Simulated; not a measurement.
# Fe2O6La2, PBE +U: a self-consistent calculation at fixed positions

Program: an electronic-structure code (development build), plane waves with its own PAW datasets. The cell matches entry 1542144 of the Crystallography Open Database, at 1.014 times its volume per atom.

## Input

Lengths are in Å, energies in eV and positions fractional. Keys for the starting density, mixing and convergence are left out.

```yaml
crystal:
  lattice:
    - [3.90832211, 0.0, 0.0]
    - [0.0, 7.81664423, 0.0]
    - [0.0, 0.0, 3.90832211]
  atoms:
    - { symbol: Fe, position: [0.5, 0.25, 0.5], spin: 4.0 }
    - { symbol: Fe, position: [0.5, 0.75, 0.5], spin: -4.0 }
    - { symbol: O, position: [0.5, 0.25, 0.0] }
    - { symbol: O, position: [0.5, 0.75, 0.0] }
    - { symbol: O, position: [0.0, 0.25, 0.5] }
    - { symbol: O, position: [0.0, 0.75, 0.5] }
    - { symbol: O, position: [0.5, 0.0, 0.5] }
    - { symbol: O, position: [0.5, 0.5, 0.5] }
    - { symbol: La, position: [0.0, 0.0, 0.0] }
    - { symbol: La, position: [0.0, 0.5, 0.0] }
kpoints:
  mp_grid: { grid: [5, 3, 5], shift: [0.0, 0.0, 0.0] }
magnetization:
  spin_polarized: true
scf:
  occupations: { method: fermi_dirac }
hamiltonian:
  pseudopotentials: { kind: paw }
  xc: pbe
  hubbard:
    projectors: all-electron-ortho-atomic
    sites: [{ species: Fe, l: d, u_eff: 2.16 }]
basis:
  ecutwfc: 420
```

## Result

- Free energy: -24871.7601 eV per cell, -2487.1760 eV per atom (its zero depends on the PAW datasets)
- Energy extrapolated to zero smearing: -24871.7342 eV per cell
- Valence electrons: 90
- k-points at the start of the run: 12
- Spin: collinear
- Total spin moment of the cell: about 0.0 μB

Electrons near each atom are the smooth valence density's integral over a sphere (radii in Å: Fe 1.40, O 0.95, La 1.40). The spheres may overlap, only waves up to 11 Å⁻¹ are summed, and the values aren't ionic charges. The spin moments are the program's own, from other spheres that don't overlap.

| Atom | Electrons | Spin moment, μB |
|---|---|---|
| Fe 1 | 16.44 | 3.59 |
| Fe 2 | 16.44 | -3.59 |
| O 3 | 5.71 | 0.14 |
| O 4 | 5.71 | -0.14 |
| O 5 | 5.71 | 0.14 |
| O 6 | 5.71 | -0.14 |
| O 7 | 5.72 | 0.00 |
| O 8 | 5.72 | 0.00 |
| La 9 | 8.08 | 0.00 |
| La 10 | 8.08 | 0.00 |

Long-wave Fourier components of the smooth valence density, as the integral over the cell of the density times exp(-iG·r), in electrons:

| h k l | d, Å | Re | Im |
|---|---|---|---|
| 0 2 0 | 3.908 | -24.1 | 0.00 |
| 0 0 1 | 3.908 | -24.2 | 0.00 |
| 1 0 0 | 3.908 | -24.2 | 0.00 |
| 0 2 1 | 2.764 | 19.7 | 0.00 |
| 0 2 -1 | 2.764 | 19.7 | 0.00 |
| 1 2 0 | 2.764 | 19.7 | 0.00 |
| 1 -2 0 | 2.764 | 19.7 | 0.00 |
| 1 0 1 | 2.764 | 19.7 | 0.00 |
| 1 0 -1 | 2.764 | 19.7 | 0.00 |
| 1 2 1 | 2.256 | 6.95 | 0.00 |
| 1 2 -1 | 2.256 | 6.95 | 0.00 |
| 1 -2 1 | 2.256 | 6.95 | 0.00 |
| 1 -2 -1 | 2.256 | 6.95 | 0.00 |
| 0 4 0 | 1.954 | 36.5 | 0.00 |

This state isn't known to be the ground state.
